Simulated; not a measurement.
# InEr3N, PBE: a self-consistent calculation at fixed positions

Program: an electronic-structure code (development build), plane waves with its own PAW datasets. The cell is a known structure type with other elements put in, then strained and with its atoms displaced. It was generated, and needn't be a real material.

## Input

Lengths are in Å, energies in eV and positions fractional. Keys for the starting density, mixing and convergence are left out.

```yaml
crystal:
  lattice:
    - [4.556037, 0.026183, -0.13588]
    - [0.026183, 4.829581, 0.037407]
    - [-0.13588, 0.037407, 4.898097]
  atoms:
    - { symbol: In, position: [0.041094, 0.969839, 0.032831] }
    - { symbol: Er, position: [0.494264, 0.499844, 0.046927] }
    - { symbol: Er, position: [0.02082, 0.559064, 0.492103] }
    - { symbol: Er, position: [0.534853, 0.014847, 0.487305] }
    - { symbol: "N", position: [0.42705, 0.415223, 0.498142] }
kpoints:
  mp_grid: { grid: [4, 4, 4], shift: [0.0, 0.0, 0.5] }
magnetization:
  spin_polarized: false
scf:
  occupations: { method: fermi_dirac }
  lower_state_search: "off"
hamiltonian:
  pseudopotentials: { kind: paw }
  xc: pbe
basis:
  ecutwfc: 420
```

## Result

- Free energy: -42242.6516 eV per cell, -8448.5303 eV per atom (its zero depends on the PAW datasets)
- Energy extrapolated to zero smearing: -42241.9074 eV per cell
- Valence electrons: 84
- k-points at the start of the run: 32
- Spin: not polarised

Electrons near each atom are the smooth valence density's integral over a sphere (radii in Å: In 1.40, Er 1.40, N 1.02). The spheres may overlap, only waves up to 11 Å⁻¹ are summed, and the values aren't ionic charges.

| Atom | Electrons |
|---|---|
| In 1 | 11.61 |
| Er 2 | 20.13 |
| Er 3 | 20.43 |
| Er 4 | 20.36 |
| N 5 | 5.05 |

Long-wave Fourier components of the smooth valence density, as its integral over the cell times exp(-iG·r), in electrons:

| h k l | d, Å | Re | Im |
|---|---|---|---|
| 0 0 1 | 4.891 | -13.3 | -9.94 |
| 0 1 0 | 4.829 | -10.7 | 4.61 |
| 1 0 0 | 4.550 | -11.7 | -3.65 |
| 0 1 1 | 3.464 | -4.09 | 1.71 |
| 1 0 -1 | 3.432 | -3.41 | -5.70 |
| 0 1 -1 | 3.409 | -5.07 | -3.11 |
| 1 1 0 | 3.331 | -2.55 | 15.4 |
| 1 -1 0 | 3.292 | -3.74 | -5.03 |
| 1 0 1 | 3.240 | -4.31 | 1.13 |
| 1 -1 -1 | 2.800 | 43.9 | 2.89 |
| 1 1 -1 | 2.794 | 42.9 | -9.83 |
| 1 1 1 | 2.714 | 43.4 | -17.1 |
| 1 -1 1 | 2.667 | 41.3 | -4.11 |
| 0 0 2 | 2.446 | 43.7 | -6.07 |

This state isn't known to be the ground state.
